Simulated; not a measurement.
# ZrCr3B2, HSE06: a self-consistent calculation at fixed positions

Program: an electronic-structure code (development build), plane waves with its own PAW datasets. The cell is a known structure type with other elements put in, at an estimated volume. It was generated, and needn't be a real material.

## Input

Lengths are in Å, energies in eV and positions fractional. Keys for the starting density, mixing and convergence are left out.

```yaml
crystal:
  lattice:
    - [2.499855, 4.329874, 0.0]
    - [-2.499855, 4.329874, 0.0]
    - [0.0, 0.0, 3.128546]
  atoms:
    - { symbol: Zr, position: [0.0, 0.0, 0.0] }
    - { symbol: Cr, position: [0.5, 0.5, 0.5], spin: 3.0 }
    - { symbol: Cr, position: [0.5, 0.0, 0.5], spin: 3.0 }
    - { symbol: Cr, position: [0.0, 0.5, 0.5], spin: 3.0 }
    - { symbol: B, position: [0.3333, 0.3334, 0.0] }
    - { symbol: B, position: [0.6666, 0.6667, 0.0] }
kpoints:
  mp_grid: { grid: [4, 4, 6], shift: [0, 0, 0] }
magnetization:
  spin_polarized: true
scf:
  occupations: { method: gaussian, width: 0.1072 }
hamiltonian:
  pseudopotentials: { kind: paw }
  xc: hse06
basis:
  ecutwfc: 420
```

## Result

- Free energy: -14627.4688 eV per cell, -2437.9115 eV per atom (its zero depends on the PAW datasets)
- Energy extrapolated to zero smearing: -14627.4656 eV per cell
- Valence electrons: 60
- k-points at the start of the run: 28
- Spin: collinear
- Total spin moment of the cell: about -2.0 μB

Electrons near each atom are the smooth valence density's integral over a sphere (radii in Å: Zr 1.40, Cr 1.40, B 1.15). The spheres may overlap, only waves up to 11 Å⁻¹ are summed, and the values aren't ionic charges. The spin moments are the program's own, from other spheres that don't overlap.

| Atom | Electrons | Spin moment, μB |
|---|---|---|
| Zr 1 | 10.03 | 0.09 |
| Cr 2 | 14.17 | 1.98 |
| Cr 3 | 14.16 | -1.98 |
| Cr 4 | 14.16 | -1.98 |
| B 5 | 3.20 | 0.07 |
| B 6 | 3.20 | 0.07 |

Long-wave Fourier components of the smooth valence density, as its integral over the cell times exp(-iG·r), in electrons:

| h k l | d, Å | Re | Im |
|---|---|---|---|
| 0 1 0 | 4.330 | -5.23 | 0.00 |
| 1 0 0 | 4.330 | -5.23 | 0.00 |
| 1 1 0 | 4.330 | -5.21 | 0.00 |
| 0 0 1 | 3.128 | -19.9 | 0.00 |
| 0 1 1 | 2.536 | 11.9 | 0.00 |
| 0 1 -1 | 2.536 | 11.9 | 0.00 |
| 1 0 1 | 2.536 | 11.9 | 0.00 |
| 1 0 -1 | 2.536 | 11.9 | 0.00 |
| 1 1 1 | 2.536 | 11.9 | 0.00 |
| 1 1 -1 | 2.536 | 11.9 | 0.00 |
| 1 -1 0 | 2.500 | -1.45 | 0.00 |
| 1 2 0 | 2.500 | -1.52 | 0.00 |
| 2 1 0 | 2.500 | -1.52 | 0.00 |
| 0 2 0 | 2.165 | 24.3 | 0.00 |

This state isn't known to be the ground state.
